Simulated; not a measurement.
# ZnAl2Se4, PBE: a self-consistent calculation at fixed positions

Program: an electronic-structure code (development build), plane waves with its own PAW datasets. The cell is strained, with displaced atoms. It was generated, and needn't be a real material.

## Input

Lengths are in Å, energies in eV and positions fractional. Keys for the starting density, mixing and convergence are left out.

```yaml
crystal:
  lattice:
    - [0.0325, 5.588873, 0.00481]
    - [5.667686, 0.0325, 0.092005]
    - [2.758974, 2.805923, -5.239381]
  atoms:
    - { symbol: Zn, position: [0.020876, 0.03091, 0.988674] }
    - { symbol: Al, position: [0.786667, 0.264186, 0.522481] }
    - { symbol: Se, position: [0.393626, 0.371319, 0.745413] }
    - { symbol: Se, position: [0.611733, 0.134002, 0.257093] }
    - { symbol: Se, position: [0.895009, 0.850167, 0.735688] }
    - { symbol: Se, position: [0.139858, 0.619858, 0.250929] }
    - { symbol: Al, position: [0.505959, 0.44898, 0.02631] }
kpoints:
  mp_grid: { grid: [4, 4, 4], shift: [0.5, 0.5, 0.0] }
magnetization:
  spin_polarized: false
scf:
  occupations: { method: cold, width: 0.151 }
  lower_state_search: "off"
hamiltonian:
  pseudopotentials: { kind: paw }
  xc: pbe
total_charge: 2
basis:
  ecutwfc: 420
```

## Result

- Free energy: -26285.9545 eV per cell, -3755.1364 eV per atom (its zero depends on the PAW datasets)
- Energy extrapolated to zero smearing: -26285.9522 eV per cell
- Valence electrons: 80
- k-points at the start of the run: 32
- Spin: not polarised

Electrons near each atom are the smooth valence density's integral over a sphere (radii in Å: Zn 1.40, Al 1.40, Se 1.40). The spheres may overlap, only waves up to 11 Å⁻¹ are summed, and the values aren't ionic charges.

| Atom | Electrons |
|---|---|
| Zn 1 | 11.19 |
| Al 2 | 2.19 |
| Se 3 | 15.04 |
| Se 4 | 15.03 |
| Se 5 | 14.79 |
| Se 6 | 14.92 |
| Al 7 | 2.45 |

Long-wave Fourier components of the smooth valence density, as its integral over the cell times exp(-iG·r), in electrons:

| h k l | d, Å | Re | Im |
|---|---|---|---|
| 0 0 1 | 5.286 | 8.02 | 0.64 |
| 0 1 0 | 5.064 | 6.20 | -3.72 |
| 1 0 0 | 4.944 | 7.21 | -1.62 |
| 1 0 1 | 4.938 | 6.41 | -0.80 |
| 0 1 1 | 4.925 | 6.22 | -0.91 |
| 1 1 1 | 4.002 | 9.37 | -3.52 |
| 1 -1 0 | 3.956 | 8.95 | -5.08 |
| 1 1 0 | 3.229 | 10.5 | 42.6 |
| 1 -1 1 | 3.201 | 13.4 | 45.4 |
| 1 1 2 | 3.153 | 9.88 | -46.5 |
| 1 -1 -1 | 3.134 | 4.41 | -43.7 |
| 0 1 -1 | 3.038 | 8.65 | -1.95 |
| 1 0 -1 | 2.983 | 8.68 | -4.12 |
| 1 0 2 | 2.979 | 9.96 | 0.53 |

This state isn't known to be the ground state.
